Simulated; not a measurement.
# TeOs, r2SCAN: a self-consistent calculation at fixed positions

Program: an electronic-structure code (development build), plane waves with its own PAW datasets. The cell is a known structure type with other elements put in, then strained and with its atoms displaced. It was generated, and needn't be a real material.

## Input

Lengths are in Å, energies in eV and positions fractional. Keys for the starting density, mixing and convergence are left out.

```yaml
crystal:
  lattice:
    - [-0.05221, 2.721205, 2.732836]
    - [2.528451, -0.019744, 2.700371]
    - [2.534743, 2.695032, -0.026037]
  atoms:
    - { symbol: Te, position: [0.009847, 0.992859, 0.999658] }
    - { symbol: Os, position: [0.507192, 0.507452, 0.496931] }
kpoints:
  mp_grid: { grid: [6, 6, 6], shift: [0.5, 0.0, 0.0] }
magnetization:
  spin_polarized: false
scf:
  occupations: { method: fermi_dirac, width: 0.0146 }
  lower_state_search: "off"
hamiltonian:
  pseudopotentials: { kind: paw }
  xc: r2scan
basis:
  ecutwfc: 500
```

## Result

- Free energy: -18390.1007 eV per cell, -9195.0503 eV per atom (its zero depends on the PAW datasets)
- Energy extrapolated to zero smearing: -18390.1002 eV per cell
- Valence electrons: 32
- k-points at the start of the run: 108
- Spin: not polarised

Electrons near each atom are the smooth valence density's integral over a sphere (radii in Å: Te 1.40, Os 1.40). The spheres may overlap, only waves up to 11 Å⁻¹ are summed, and the values aren't ionic charges.

| Atom | Electrons |
|---|---|
| Te 1 | 14.41 |
| Os 2 | 15.10 |

Long-wave Fourier components of the smooth valence density, as its integral over the cell times exp(-iG·r), in electrons:

| h k l | d, Å | Re | Im |
|---|---|---|---|
| 1 0 0 | 3.121 | 0.08 | -0.17 |
| 0 0 1 | 3.079 | 0.12 | -0.17 |
| 0 1 0 | 3.070 | 0.12 | 0.89 |
| 1 1 1 | 3.038 | 0.16 | 0.55 |
| 1 1 0 | 2.729 | 16.8 | -0.91 |
| 1 0 1 | 2.718 | 16.7 | -0.72 |
| 0 1 1 | 2.557 | 15.5 | 0.16 |
| 2 1 1 | 1.928 | 10.4 | -1.00 |
| 0 1 -1 | 1.924 | 10.4 | -0.08 |
| 1 0 -1 | 1.887 | 10.1 | -0.65 |
| 1 -1 0 | 1.879 | 9.97 | -0.57 |
| 1 1 2 | 1.846 | 9.71 | -0.30 |
| 1 2 1 | 1.846 | 9.68 | -0.37 |
| 2 1 0 | 1.649 | 1.20 | 0.07 |

This state isn't known to be the ground state.
